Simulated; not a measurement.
# MoPt, a composed functional: a self-consistent calculation at fixed positions

Program: an electronic-structure code (development build), plane waves with its own PAW datasets. The cell is a known structure type with other elements put in, at an estimated volume. It was generated, and needn't be a real material.

## Input

Lengths are in Å, energies in eV and positions fractional. Keys for the starting density, mixing and convergence are left out.

```yaml
crystal:
  lattice:
    - [0.0, 2.358088, 2.358088]
    - [2.358088, 0.0, 2.358088]
    - [2.358088, 2.358088, 0.0]
  atoms:
    - { symbol: Mo, position: [0.0, 0.0, 0.0] }
    - { symbol: Pt, position: [0.5, 0.5, 0.5] }
kpoints:
  mp_grid: { grid: [7, 7, 7], shift: [0.0, 0.0, 0.0] }
magnetization:
  spin_polarized: false
scf:
  occupations: { method: methfessel_paxton, width: 0.0594 }
  lower_state_search: "off"
hamiltonian:
  pseudopotentials: { kind: paw }
  xc: { exchange: slater, correlation: none }
basis:
  ecutwfc: 420
```

## Result

- Free energy: -16755.1375 eV per cell, -8377.5687 eV per atom (its zero depends on the PAW datasets)
- Energy extrapolated to zero smearing: -16755.1374 eV per cell
- Valence electrons: 32
- k-points at the start of the run: 20
- Spin: not polarised

Electrons near each atom are the smooth valence density's integral over a sphere (radii in Å: Mo 1.40, Pt 1.40). The spheres may overlap, only waves up to 11 Å⁻¹ are summed, and the values aren't ionic charges.

| Atom | Electrons |
|---|---|
| Mo 1 | 13.85 |
| Pt 2 | 18.16 |

Long-wave Fourier components of the smooth valence density, as its integral over the cell times exp(-iG·r), in electrons:

| h k l | d, Å | Re | Im |
|---|---|---|---|
| 0 0 1 | 2.723 | -2.87 | 0.00 |
| 0 1 0 | 2.723 | -2.87 | 0.00 |
| 1 0 0 | 2.723 | -2.87 | 0.00 |
| 1 1 1 | 2.723 | -2.87 | 0.00 |
| 0 1 1 | 2.358 | 13.9 | 0.00 |
| 1 0 1 | 2.358 | 13.9 | 0.00 |
| 1 1 0 | 2.358 | 13.9 | 0.00 |
| 1 2 1 | 1.667 | 7.28 | 0.00 |
| 2 1 1 | 1.667 | 7.28 | 0.00 |
| 0 1 -1 | 1.667 | 7.28 | 0.00 |
| 1 0 -1 | 1.667 | 7.28 | 0.00 |
| 1 1 2 | 1.667 | 7.28 | 0.00 |
| 1 -1 0 | 1.667 | 7.28 | 0.00 |
| 1 1 -1 | 1.422 | -0.96 | 0.00 |

This state isn't known to be the ground state.
